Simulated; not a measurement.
# Rh16Nb15Sc, a composed functional: a self-consistent calculation at fixed positions

Program: an electronic-structure code (development build), plane waves with its own PAW datasets. The cell is a crystal's, with a point defect. It was generated, and needn't be a real material.

## Input

Lengths are in Å, energies in eV and positions fractional. Keys for the starting density, mixing and convergence are left out.

```yaml
crystal:
  lattice:
    - [5.95914, -0.057986, -7.573732]
    - [-0.064583, 5.687732, -0.004922]
    - [5.897938, -0.07118, 7.528067]
  atoms:
    - { symbol: Rh, position: [0.004671, 0.249246, 0.253186] }
    - { symbol: Rh, position: [0.000765, 0.757743, 0.251905] }
    - { symbol: Rh, position: [0.247945, 0.246819, 0.495396] }
    - { symbol: Rh, position: [0.000243, 0.247809, 0.752248] }
    - { symbol: Rh, position: [0.242158, 0.751965, 0.4986] }
    - { symbol: Rh, position: [0.995346, 0.752786, 0.75003] }
    - { symbol: Rh, position: [0.502473, 0.250516, 0.752244] }
    - { symbol: Rh, position: [0.250196, 0.246318, 0.003654] }
    - { symbol: Rh, position: [0.502163, 0.755796, 0.750984] }
    - { symbol: Rh, position: [0.253694, 0.752251, 0.002742] }
    - { symbol: Rh, position: [0.751888, 0.255104, 0.998787] }
    - { symbol: Rh, position: [0.49758, 0.257136, 0.251854] }
    - { symbol: Rh, position: [0.750168, 0.758686, 0.995198] }
    - { symbol: Rh, position: [0.499086, 0.759699, 0.246027] }
    - { symbol: Rh, position: [0.744182, 0.253524, 0.499716] }
    - { symbol: Rh, position: [0.752711, 0.74773, 0.504576] }
    - { symbol: Nb, position: [0.993886, 0.998756, 0.999763] }
    - { symbol: Nb, position: [0.002352, 0.496955, 0.001538] }
    - { symbol: Nb, position: [0.248366, 0.005629, 0.248529] }
    - { symbol: Nb, position: [0.999201, 0.000654, 0.502252] }
    - { symbol: Nb, position: [0.250115, 0.497794, 0.248231] }
    - { symbol: Nb, position: [0.001564, 0.498424, 0.4994] }
    - { symbol: Nb, position: [0.499792, 0.993929, 0.500702] }
    - { symbol: Nb, position: [0.253053, 0.991577, 0.752221] }
    - { symbol: Nb, position: [0.497234, 0.499046, 0.497752] }
    - { symbol: Nb, position: [0.24434, 0.495806, 0.745725] }
    - { symbol: Nb, position: [0.750592, 0.003494, 0.750493] }
    - { symbol: Nb, position: [0.495717, 0.004717, 0.996375] }
    - { symbol: Nb, position: [0.75209, 0.49008, 0.754074] }
    - { symbol: Sc, position: [0.503436, 0.499824, 0.999396] }
    - { symbol: Nb, position: [0.749558, 0.995321, 0.255377] }
    - { symbol: Nb, position: [0.752736, 0.494844, 0.251706] }
kpoints:
  mp_grid: { grid: [2, 3, 2], shift: [0.0, 0.0, 0.5] }
magnetization:
  spin_polarized: false
scf:
  occupations: { method: fermi_dirac }
  lower_state_search: "off"
hamiltonian:
  pseudopotentials: { kind: paw }
  xc: { exchange: r2scan, correlation: pbesol }
basis:
  ecutwfc: 500
```

## Result

- Free energy: -173488.0882 eV per cell, -5421.5028 eV per atom (its zero depends on the PAW datasets)
- Energy extrapolated to zero smearing: -173487.6496 eV per cell
- Valence electrons: 478
- k-points at the start of the run: 6
- Spin: not polarised

Electrons near each atom are the smooth valence density's integral over a sphere (radii in Å: Rh 1.40, Nb 1.40, Sc 1.40). The spheres may overlap, only waves up to 11 Å⁻¹ are summed, and the values aren't ionic charges.

| Atom | Electrons |
|---|---|
| Rh 1 | 16.50 |
| Rh 2 | 16.48 |
| Rh 3 | 16.49 |
| Rh 4 | 16.49 |
| Rh 5 | 16.49 |
| Rh 6 | 16.48 |
| Rh 7 | 16.48 |
| Rh 8 | 16.49 |
| Rh 9 | 16.47 |
| Rh 10 | 16.47 |
| Rh 11 | 16.50 |
| Rh 12 | 16.48 |
| Rh 13 | 16.47 |
| Rh 14 | 16.47 |
| Rh 15 | 16.49 |
| Rh 16 | 16.48 |
| Nb 17 | 11.44 |
| Nb 18 | 11.41 |
| Nb 19 | 11.45 |
| Nb 20 | 11.43 |
| Nb 21 | 11.45 |
| Nb 22 | 11.44 |
| Nb 23 | 11.40 |
| Nb 24 | 11.42 |
| Nb 25 | 11.39 |
| Nb 26 | 11.37 |
| Nb 27 | 11.47 |
| Nb 28 | 11.40 |
| Nb 29 | 11.44 |
| Sc 30 | 9.84 |
| Nb 31 | 11.38 |
| Nb 32 | 11.38 |

Long-wave Fourier components of the smooth valence density, as the integral over the cell of the density times exp(-iG·r), in electrons:

| h k l | d, Å | Re | Im |
|---|---|---|---|
| 1 0 0 | 9.361 | 2.97 | -0.06 |
| 0 0 1 | 9.289 | -1.63 | 0.02 |
| 1 0 -1 | 7.551 | 4.03 | 0.24 |
| 1 0 1 | 5.927 | -3.94 | 0.13 |
| 0 1 0 | 5.687 | 4.25 | -1.47 |
| 1 -1 0 | 4.896 | -1.22 | -1.26 |
| 0 1 -1 | 4.891 | 3.23 | -0.94 |
| 1 1 0 | 4.825 | -1.75 | -0.25 |
| 0 1 1 | 4.810 | 1.04 | 0.32 |
| 2 0 0 | 4.680 | -1.19 | -0.65 |
| 2 0 -1 | 4.647 | -0.81 | 3.31 |
| 0 0 2 | 4.644 | -1.24 | 2.83 |
| 1 0 -2 | 4.620 | 3.56 | -0.12 |
| 1 1 -1 | 4.547 | -1.13 | -1.90 |

This state isn't known to be the ground state.
